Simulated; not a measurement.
# Se4Nb2Na2, PBE with spin-orbit coupling: a self-consistent calculation at fixed positions

Program: an electronic-structure code (development build), plane waves with its own PAW datasets. The cell is strained, with displaced atoms. It was generated, and needn't be a real material.

## Input

Lengths are in Å, energies in eV and positions fractional. Keys for the starting density, mixing and convergence are left out.

```yaml
crystal:
  lattice:
    - [1.76727, 3.038228, -0.000242]
    - [-1.748942, 3.027647, 0.01146]
    - [-0.051732, 0.028631, 15.731255]
  atoms:
    - { symbol: Se, position: [0.399713, 0.306723, 0.137668] }
    - { symbol: Se, position: [0.665215, 0.645897, 0.644518] }
    - { symbol: Se, position: [0.330982, 0.319204, 0.357606] }
    - { symbol: Se, position: [0.66439, 0.628814, 0.853986] }
    - { symbol: Nb, position: [0.02421, 0.000634, 0.251347], spin: 1, spin_axis: [-0.00329, 0.00182, 0.99999] }
    - { symbol: Nb, position: [0.0342, 0.020001, 0.749645], spin: 1, spin_axis: [-0.00329, 0.00182, 0.99999] }
    - { symbol: Na, position: [0.029274, 0.984569, 0.996264] }
    - { symbol: Na, position: [0.96812, 0.033412, 0.502996] }
kpoints:
  mp_grid: { grid: [6, 6, 2], shift: [0.5, 0.5, 0.0] }
magnetization:
  noncollinear: true
  spin_orbit: true
scf:
  occupations: { method: fermi_dirac, width: 0.0411 }
hamiltonian:
  pseudopotentials: { kind: paw_fr }
  xc: pbe
basis:
  ecutwfc: 420
```

## Result

- Free energy: -33963.8136 eV per cell, -4245.4767 eV per atom (its zero depends on the PAW datasets)
- Energy extrapolated to zero smearing: -33963.8136 eV per cell
- Valence electrons: 108
- k-points at the start of the run: 72
- Spin: spinor wavefunctions, with every site's spin moment under 0.01 μB

Electrons near each atom are the smooth valence density's integral over a sphere (radii in Å: Se 1.40, Nb 1.40, Na 1.40). The spheres may overlap, only waves up to 11 Å⁻¹ are summed, and the values aren't ionic charges.

| Atom | Electrons |
|---|---|
| Se 1 | 15.13 |
| Se 2 | 15.24 |
| Se 3 | 15.21 |
| Se 4 | 15.26 |
| Nb 5 | 11.26 |
| Nb 6 | 11.42 |
| Na 7 | 8.26 |
| Na 8 | 8.25 |

Long-wave Fourier components of the smooth valence density, as its integral over the cell times exp(-iG·r), in electrons:

| h k l | d, Å | Re | Im |
|---|---|---|---|
| 0 0 1 | 15.731 | 0.11 | 1.02 |
| 0 0 2 | 7.865 | -19.8 | -0.03 |
| 0 0 3 | 5.244 | 0.76 | -1.48 |
| 0 0 4 | 3.933 | -13.8 | -1.90 |
| 0 0 5 | 3.146 | -1.47 | 0.54 |
| 1 0 0 | 3.050 | 1.14 | 0.47 |
| 0 1 0 | 3.034 | 4.08 | -5.20 |
| 1 1 0 | 3.033 | 10.1 | -5.31 |
| 1 0 -1 | 2.996 | 24.2 | -3.07 |
| 1 0 1 | 2.992 | -29.1 | 1.43 |
| 0 1 1 | 2.983 | -27.6 | -3.40 |
| 1 1 1 | 2.980 | 34.9 | 2.31 |
| 1 1 -1 | 2.976 | -29.5 | -1.09 |
| 0 1 -1 | 2.975 | 27.5 | 5.55 |

This state isn't known to be the ground state.
